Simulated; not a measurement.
# Sb4Te6, PBE: a self-consistent calculation at fixed positions

Program: an electronic-structure code (development build), plane waves with its own PAW datasets. The cell is a known structure type with other elements put in, at an estimated volume. It was generated, and needn't be a real material.

## Input

Lengths are in Å, energies in eV and positions fractional. Keys for the starting density, mixing and convergence are left out.

```yaml
crystal:
  lattice:
    - [0.0, 4.155841, 0.0]
    - [7.421411, -2.077921, 0.0]
    - [0.910969, 0.0, -10.193127]
  atoms:
    - { symbol: Sb, position: [0.2026, 0.4052, 0.8592] }
    - { symbol: Sb, position: [0.7974, 0.5948, 0.1408] }
    - { symbol: Sb, position: [0.6133, 0.2266, 0.5594] }
    - { symbol: Sb, position: [0.3867, 0.7734, 0.4406] }
    - { symbol: Te, position: [0.0289, 0.0578, 0.7132] }
    - { symbol: Te, position: [0.9711, 0.9422, 0.2868] }
    - { symbol: Te, position: [0.7777, 0.5554, 0.661] }
    - { symbol: Te, position: [0.2223, 0.4446, 0.339] }
    - { symbol: Te, position: [0.3744, 0.7488, 0.9645] }
    - { symbol: Te, position: [0.6256, 0.2512, 0.0355] }
kpoints:
  mp_grid: { grid: [5, 3, 2], shift: [0.0, 0.5, 0.0] }
magnetization:
  spin_polarized: false
scf:
  occupations: { method: gaussian, width: 0.1783 }
  lower_state_search: "off"
hamiltonian:
  pseudopotentials: { kind: paw }
  xc: pbe
basis:
  ecutwfc: 420
```

## Result

- Free energy: -67818.1643 eV per cell, -6781.8164 eV per atom (its zero depends on the PAW datasets)
- Energy extrapolated to zero smearing: -67818.1628 eV per cell
- Valence electrons: 156
- k-points at the start of the run: 16
- Spin: not polarised

Electrons near each atom are the smooth valence density's integral over a sphere (radii in Å: Sb 1.40, Te 1.40). The spheres may overlap, only waves up to 11 Å⁻¹ are summed, and the values aren't ionic charges.

| Atom | Electrons |
|---|---|
| Sb 1 | 13.03 |
| Sb 2 | 13.03 |
| Sb 3 | 13.04 |
| Sb 4 | 13.04 |
| Te 5 | 14.10 |
| Te 6 | 14.10 |
| Te 7 | 14.13 |
| Te 8 | 14.13 |
| Te 9 | 14.11 |
| Te 10 | 14.11 |

Long-wave Fourier components of the smooth valence density, as the integral over the cell of the density times exp(-iG·r), in electrons:

| h k l | d, Å | Re | Im |
|---|---|---|---|
| 0 0 1 | 10.193 | -1.88 | 0.00 |
| 0 1 0 | 7.392 | -18.7 | 0.00 |
| 0 1 1 | 6.255 | 6.56 | 0.00 |
| 0 1 -1 | 5.746 | -24.6 | 0.00 |
| 0 0 2 | 5.097 | 1.82 | 0.00 |
| 0 1 2 | 4.382 | -13.8 | 0.00 |
| 0 1 -2 | 4.032 | 5.01 | 0.00 |
| 1 -1 0 | 4.001 | 0.50 | 0.00 |
| 1 0 0 | 4.001 | 0.50 | 0.00 |
| 1 0 1 | 3.755 | -4.56 | 0.00 |
| 1 -1 -1 | 3.755 | -4.56 | 0.00 |
| 0 2 0 | 3.696 | -0.72 | 0.00 |
| 1 0 -1 | 3.694 | -3.12 | 0.00 |
| 1 -1 1 | 3.694 | -3.12 | 0.00 |

This state isn't known to be the ground state.
